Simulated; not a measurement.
# Ge2Rh2Yb, r2SCAN: a self-consistent calculation at fixed positions

Program: an electronic-structure code (development build), plane waves with its own PAW datasets. The cell is a crystal's, with a point defect. It was generated, and needn't be a real material.

## Input

Lengths are in Å, energies in eV and positions fractional. Keys for the starting density, mixing and convergence are left out.

```yaml
crystal:
  lattice:
    - [-0.023002, 4.154573, 0.015132]
    - [4.092587, -0.023002, 0.006177]
    - [2.02714, 2.047039, -5.13633]
  atoms:
    - { symbol: Ge, position: [0.424368, 0.379564, 0.197034] }
    - { symbol: Rh, position: [0.704847, 0.615663, 0.739296] }
    - { symbol: Yb, position: [0.983761, 0.039409, 0.020161] }
    - { symbol: Rh, position: [0.740765, 0.281161, 0.510339] }
    - { symbol: Ge, position: [0.424436, 0.78512, 0.49116] }
kpoints:
  mp_grid: { grid: [5, 5, 4], shift: [0.0, 0.0, 0.0] }
magnetization:
  spin_polarized: false
scf:
  occupations: { method: fermi_dirac, width: 0.0439 }
  lower_state_search: standard
hamiltonian:
  pseudopotentials: { kind: paw }
  xc: r2scan
basis:
  ecutwfc: 500
```

## Result

- Free energy: -35242.3593 eV per cell, -7048.4719 eV per atom (its zero depends on the PAW datasets)
- Energy extrapolated to zero smearing: -35242.3454 eV per cell
- Valence electrons: 86
- k-points at the start of the run: 51
- Spin: not polarised

Electrons near each atom are the smooth valence density's integral over a sphere (radii in Å: Ge 1.40, Rh 1.40, Yb 1.40). The spheres may overlap, only waves up to 11 Å⁻¹ are summed, and the values aren't ionic charges.

| Atom | Electrons |
|---|---|
| Ge 1 | 13.29 |
| Rh 2 | 16.98 |
| Yb 3 | 22.09 |
| Rh 4 | 16.75 |
| Ge 5 | 13.70 |

Long-wave Fourier components of the smooth valence density, as its integral over the cell times exp(-iG·r), in electrons:

| h k l | d, Å | Re | Im |
|---|---|---|---|
| 0 0 1 | 5.147 | -2.99 | 0.61 |
| 1 0 0 | 3.862 | -5.28 | 16.9 |
| 1 0 1 | 3.843 | 8.09 | -4.47 |
| 0 1 0 | 3.807 | 0.51 | -5.44 |
| 0 1 1 | 3.799 | 1.27 | -10.3 |
| 1 -1 0 | 2.932 | 17.0 | 2.01 |
| 1 1 1 | 2.899 | 21.5 | 2.96 |
| 1 0 -1 | 2.655 | 34.7 | -9.13 |
| 1 0 2 | 2.636 | 15.7 | 1.73 |
| 0 1 -1 | 2.633 | 24.3 | -2.47 |
| 0 1 2 | 2.625 | 20.4 | -3.88 |
| 0 0 2 | 2.573 | 16.2 | -10.6 |
| 1 -1 -1 | 2.551 | 26.7 | 2.35 |
| 1 -1 1 | 2.544 | 34.1 | -2.00 |

This state isn't known to be the ground state.
